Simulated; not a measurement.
# Zn2PrPb2, PBE: a self-consistent calculation at fixed positions

Program: an electronic-structure code (development build), plane waves with its own PAW datasets. The cell is a known structure type with other elements put in, then strained and with its atoms displaced. It was generated, and needn't be a real material.

## Input

Lengths are in Å, energies in eV and positions fractional. Keys for the starting density, mixing and convergence are left out.

```yaml
crystal:
  lattice:
    - [-0.059231, 4.929366, 0.023917]
    - [4.796838, -0.059231, 0.043129]
    - [2.312698, 2.403955, -5.983481]
  atoms:
    - { symbol: Zn, position: [0.389895, 0.368933, 0.242929] }
    - { symbol: Zn, position: [0.620322, 0.605142, 0.771649] }
    - { symbol: Pr, position: [0.99568, 0.008227, 0.008178] }
    - { symbol: Pb, position: [0.755998, 0.265631, 0.491792] }
    - { symbol: Pb, position: [0.250772, 0.756678, 0.502333] }
kpoints:
  mp_grid: { grid: [4, 4, 3], shift: [0.0, 0.0, 0.0] }
magnetization:
  spin_polarized: false
scf:
  occupations: { method: fermi_dirac }
  lower_state_search: "off"
hamiltonian:
  pseudopotentials: { kind: paw }
  xc: pbe
basis:
  ecutwfc: 420
```

## Result

- Free energy: -37385.2538 eV per cell, -7477.0508 eV per atom (its zero depends on the PAW datasets)
- Energy extrapolated to zero smearing: -37384.9386 eV per cell
- Valence electrons: 65
- k-points at the start of the run: 26
- Spin: not polarised

Electrons near each atom are the smooth valence density's integral over a sphere (radii in Å: Zn 1.40, Pr 1.40, Pb 1.40). The spheres may overlap, only waves up to 11 Å⁻¹ are summed, and the values aren't ionic charges.

| Atom | Electrons |
|---|---|
| Zn 1 | 11.12 |
| Zn 2 | 11.07 |
| Pr 3 | 10.31 |
| Pb 4 | 12.05 |
| Pb 5 | 12.05 |

Long-wave Fourier components of the smooth valence density, as its integral over the cell times exp(-iG·r), in electrons:

| h k l | d, Å | Re | Im |
|---|---|---|---|
| 0 0 1 | 6.016 | -11.4 | -1.05 |
| 1 0 0 | 4.577 | -6.23 | 0.72 |
| 1 0 1 | 4.544 | -5.76 | 0.93 |
| 0 1 0 | 4.483 | -6.91 | -1.60 |
| 0 1 1 | 4.426 | -6.59 | -1.40 |
| 1 -1 0 | 3.480 | 7.50 | -2.38 |
| 1 1 1 | 3.395 | 7.59 | 0.80 |
| 1 0 -1 | 3.127 | 15.3 | 0.65 |
| 0 1 -1 | 3.105 | 17.1 | 1.24 |
| 1 0 2 | 3.095 | 15.5 | -1.76 |
| 0 1 2 | 3.049 | 16.5 | -1.01 |
| 1 -1 1 | 3.020 | 21.9 | 0.96 |
| 0 0 2 | 3.008 | 3.99 | 1.48 |
| 1 -1 -1 | 3.004 | 22.4 | 1.07 |

This state isn't known to be the ground state.
